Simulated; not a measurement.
# Hg2C2O6, PBE: a self-consistent calculation at fixed positions

Program: an electronic-structure code (development build), plane waves with its own PAW datasets. The cell is a known structure type with other elements put in, then strained and with its atoms displaced. It was generated, and needn't be a real material.

## Input

Lengths are in Å, energies in eV and positions fractional. Keys for the starting density, mixing and convergence are left out.

```yaml
crystal:
  lattice:
    - [5.209371, -0.124759, 0.056166]
    - [-2.71273, 4.589613, -0.033296]
    - [0.132121, -3.024592, 5.847804]
  atoms:
    - { symbol: Hg, position: [0.98651, 0.971276, 0.988907] }
    - { symbol: Hg, position: [0.47308, 0.966121, 0.489037] }
    - { symbol: C, position: [0.257433, 0.508792, 0.766875] }
    - { symbol: C, position: [0.740885, 0.497759, 0.239839] }
    - { symbol: O, position: [0.967999, 0.211082, 0.740473] }
    - { symbol: O, position: [0.540291, 0.499747, 0.765152] }
    - { symbol: O, position: [0.263639, 0.807345, 0.758116] }
    - { symbol: O, position: [0.008392, 0.743859, 0.232775] }
    - { symbol: O, position: [0.479206, 0.499011, 0.258857] }
    - { symbol: O, position: [0.732934, 0.212433, 0.23037] }
kpoints:
  mp_grid: { grid: [4, 5, 3], shift: [0.5, 0.0, 0.0] }
magnetization:
  spin_polarized: false
scf:
  occupations: { method: fermi_dirac }
  lower_state_search: "off"
hamiltonian:
  pseudopotentials: { kind: paw }
  xc: pbe
basis:
  ecutwfc: 420
```

## Result

- Free energy: -31524.1751 eV per cell, -3152.4175 eV per atom (its zero depends on the PAW datasets)
- Energy extrapolated to zero smearing: -31524.1737 eV per cell
- Valence electrons: 84
- k-points at the start of the run: 30
- Spin: not polarised

Electrons near each atom are the smooth valence density's integral over a sphere (radii in Å: Hg 1.40, C 1.06, O 0.95). The spheres may overlap, only waves up to 11 Å⁻¹ are summed, and the values aren't ionic charges.

| Atom | Electrons |
|---|---|
| Hg 1 | 18.39 |
| Hg 2 | 18.34 |
| C 3 | 4.03 |
| C 4 | 4.90 |
| O 5 | 5.63 |
| O 6 | 5.61 |
| O 7 | 5.55 |
| O 8 | 5.82 |
| O 9 | 5.77 |
| O 10 | 5.64 |

Long-wave Fourier components of the smooth valence density, as its integral over the cell times exp(-iG·r), in electrons:

| h k l | d, Å | Re | Im |
|---|---|---|---|
| 0 0 1 | 5.843 | 2.02 | -0.01 |
| 1 -1 0 | 4.435 | -0.22 | -2.22 |
| 0 1 -1 | 4.381 | -0.52 | -2.14 |
| 1 0 0 | 4.304 | -1.01 | 0.11 |
| 1 -1 1 | 4.111 | 18.1 | -0.37 |
| 0 1 0 | 4.017 | 18.1 | 5.84 |
| 1 0 -1 | 3.920 | 17.7 | 1.84 |
| 0 1 -2 | 3.150 | 36.4 | 3.16 |
| 1 -1 -1 | 3.145 | 34.6 | -4.86 |
| 1 0 1 | 3.139 | 35.5 | 5.50 |
| 0 0 2 | 2.922 | -5.24 | 2.77 |
| 1 -1 2 | 2.816 | -0.56 | 2.43 |
| 0 1 1 | 2.769 | -0.05 | 1.77 |
| 1 0 -2 | 2.724 | -1.04 | 0.52 |

This state isn't known to be the ground state.
